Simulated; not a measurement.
# Rb2Ag4Se4S, a composed functional: a self-consistent calculation at fixed positions

Program: an electronic-structure code (development build), plane waves with its own PAW datasets. The cell is a crystal's, with a point defect. It was generated, and needn't be a real material.

## Input

Lengths are in Å, energies in eV and positions fractional. Keys for the starting density, mixing and convergence are left out.

```yaml
crystal:
  lattice:
    - [6.95144, 4.144223, 0.289794]
    - [-2.381535, 4.255747, -0.020559]
    - [4.921011, 0.05225, 8.20447]
  atoms:
    - { symbol: Rb, position: [0.013128, 0.994299, 0.011909] }
    - { symbol: Rb, position: [0.502346, 0.469858, 0.990937] }
    - { symbol: Ag, position: [0.34591, 0.3246, 0.63223] }
    - { symbol: Ag, position: [0.836122, 0.808806, 0.625335] }
    - { symbol: Ag, position: [0.134287, 0.195412, 0.382022] }
    - { symbol: Ag, position: [0.658322, 0.692696, 0.370346] }
    - { symbol: Se, position: [0.046001, 0.622236, 0.269035] }
    - { symbol: Se, position: [0.555818, 0.117926, 0.265423] }
    - { symbol: Se, position: [0.466549, 0.894591, 0.752999] }
    - { symbol: Se, position: [0.927151, 0.349042, 0.768517] }
    - { symbol: S, position: [0.222133, 0.744511, 0.509613] }
kpoints:
  mp_grid: { grid: [3, 4, 3], shift: [0.0, 0.0, 0.0] }
magnetization:
  spin_polarized: false
scf:
  occupations: { method: fermi_dirac }
  lower_state_search: "off"
hamiltonian:
  pseudopotentials: { kind: paw }
  xc: { exchange: rpw86, correlation: none }
basis:
  ecutwfc: 420
```

## Result

- Free energy: -59513.5818 eV per cell, -5410.3256 eV per atom (its zero depends on the PAW datasets)
- Energy extrapolated to zero smearing: -59513.4241 eV per cell
- Valence electrons: 164
- k-points at the start of the run: 19
- Spin: not polarised

Electrons near each atom are the smooth valence density's integral over a sphere (radii in Å: Rb 1.40, Ag 1.40, Se 1.40, S 1.32). The spheres may overlap, only waves up to 11 Å⁻¹ are summed, and the values aren't ionic charges.

| Atom | Electrons |
|---|---|
| Rb 1 | 7.46 |
| Rb 2 | 7.48 |
| Ag 3 | 17.80 |
| Ag 4 | 17.90 |
| Ag 5 | 17.83 |
| Ag 6 | 17.85 |
| Se 7 | 14.87 |
| Se 8 | 14.83 |
| Se 9 | 14.90 |
| Se 10 | 14.82 |
| S 11 | 4.98 |

Long-wave Fourier components of the smooth valence density, as its integral over the cell times exp(-iG·r), in electrons:

| h k l | d, Å | Re | Im |
|---|---|---|---|
| 0 0 1 | 8.034 | -40.8 | 1.07 |
| 1 0 1 | 7.427 | -2.13 | -0.31 |
| 1 0 0 | 7.021 | 1.08 | 0.96 |
| 0 1 -1 | 4.678 | -2.92 | -7.55 |
| 0 1 0 | 4.652 | 1.30 | 1.40 |
| 1 0 2 | 4.615 | 1.42 | -5.13 |
| 1 0 -1 | 4.326 | -1.03 | 6.75 |
| 1 1 0 | 4.226 | -40.4 | 1.36 |
| 1 -1 1 | 4.123 | -37.8 | -1.13 |
| 2 0 1 | 4.038 | -42.3 | 0.20 |
| 0 0 2 | 4.017 | -36.3 | 8.20 |
| 1 1 1 | 3.784 | 38.5 | -1.91 |
| 1 -1 2 | 3.736 | 37.1 | -11.1 |
| 2 0 2 | 3.713 | 23.7 | 6.85 |

This state isn't known to be the ground state.
